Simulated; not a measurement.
# Al2O8P2, r2SCAN: a self-consistent calculation at fixed positions

Program: an electronic-structure code (development build), plane waves with its own PAW datasets. The cell matches entry 1532548 of the Crystallography Open Database, at 0.987 times its volume per atom.

## Input

Lengths are in Å, energies in eV and positions fractional. Keys for the starting density, mixing and convergence are left out.

```yaml
crystal:
  lattice:
    - [3.527017, 3.526021, 0.0]
    - [3.527017, -3.526021, 0.0]
    - [0.0, 0.0, -6.968999]
  atoms:
    - { symbol: Al, position: [0.194, 0.806, 0.75] }
    - { symbol: Al, position: [0.806, 0.194, 0.25] }
    - { symbol: O, position: [0.245, 0.129, 0.837] }
    - { symbol: O, position: [0.755, 0.871, 0.337] }
    - { symbol: O, position: [0.129, 0.245, 0.163] }
    - { symbol: O, position: [0.871, 0.755, 0.663] }
    - { symbol: P, position: [0.295, 0.295, 0.0] }
    - { symbol: P, position: [0.705, 0.705, 0.5] }
    - { symbol: O, position: [0.588, 0.268, 0.054] }
    - { symbol: O, position: [0.412, 0.732, 0.554] }
    - { symbol: O, position: [0.268, 0.588, 0.946] }
    - { symbol: O, position: [0.732, 0.412, 0.446] }
kpoints:
  mp_grid: { grid: [4, 4, 3], shift: [0.0, 0.0, 0.0] }
magnetization:
  spin_polarized: false
scf:
  occupations: { method: tetrahedron }
  lower_state_search: "off"
hamiltonian:
  pseudopotentials: { kind: paw }
  xc: r2scan
basis:
  ecutwfc: 500
```

## Result

- Free energy: -7159.7713 eV per cell, -596.6476 eV per atom (its zero depends on the PAW datasets)
- Valence electrons: 64
- k-points at the start of the run: 14
- Spin: not polarised

Electrons near each atom are the smooth valence density's integral over a sphere (radii in Å: Al 1.40, O 0.95, P 1.39). The spheres may overlap, only waves up to 11 Å⁻¹ are summed, and the values aren't ionic charges.

| Atom | Electrons |
|---|---|
| Al 1 | 4.20 |
| Al 2 | 4.20 |
| O 3 | 6.15 |
| O 4 | 6.15 |
| O 5 | 6.15 |
| O 6 | 6.15 |
| P 7 | 11.27 |
| P 8 | 11.27 |
| O 9 | 6.04 |
| O 10 | 6.04 |
| O 11 | 6.04 |
| O 12 | 6.04 |

Long-wave Fourier components of the smooth valence density, as its integral over the cell times exp(-iG·r), in electrons:

| h k l | d, Å | Re | Im |
|---|---|---|---|
| 0 1 0 | 4.987 | -3.56 | 0.00 |
| 1 0 0 | 4.987 | -3.56 | 0.00 |
| 0 1 1 | 4.056 | -9.52 | -18.7 |
| 0 1 -1 | 4.056 | 9.52 | -18.7 |
| 1 0 1 | 4.056 | 9.52 | -18.7 |
| 1 0 -1 | 4.056 | -9.52 | -18.7 |
| 1 1 0 | 3.527 | -3.66 | 0.00 |
| 1 -1 0 | 3.526 | 9.17 | 0.00 |
| 0 0 2 | 3.485 | 8.92 | 0.00 |
| 1 1 1 | 3.147 | 0.00 | 8.64 |
| 1 1 -1 | 3.147 | 0.00 | 8.64 |
| 1 -1 1 | 3.146 | 5.58 | 0.00 |
| 1 -1 -1 | 3.146 | -5.58 | 0.00 |
| 0 1 2 | 2.856 | -10.5 | 1.06 |

This state isn't known to be the ground state.
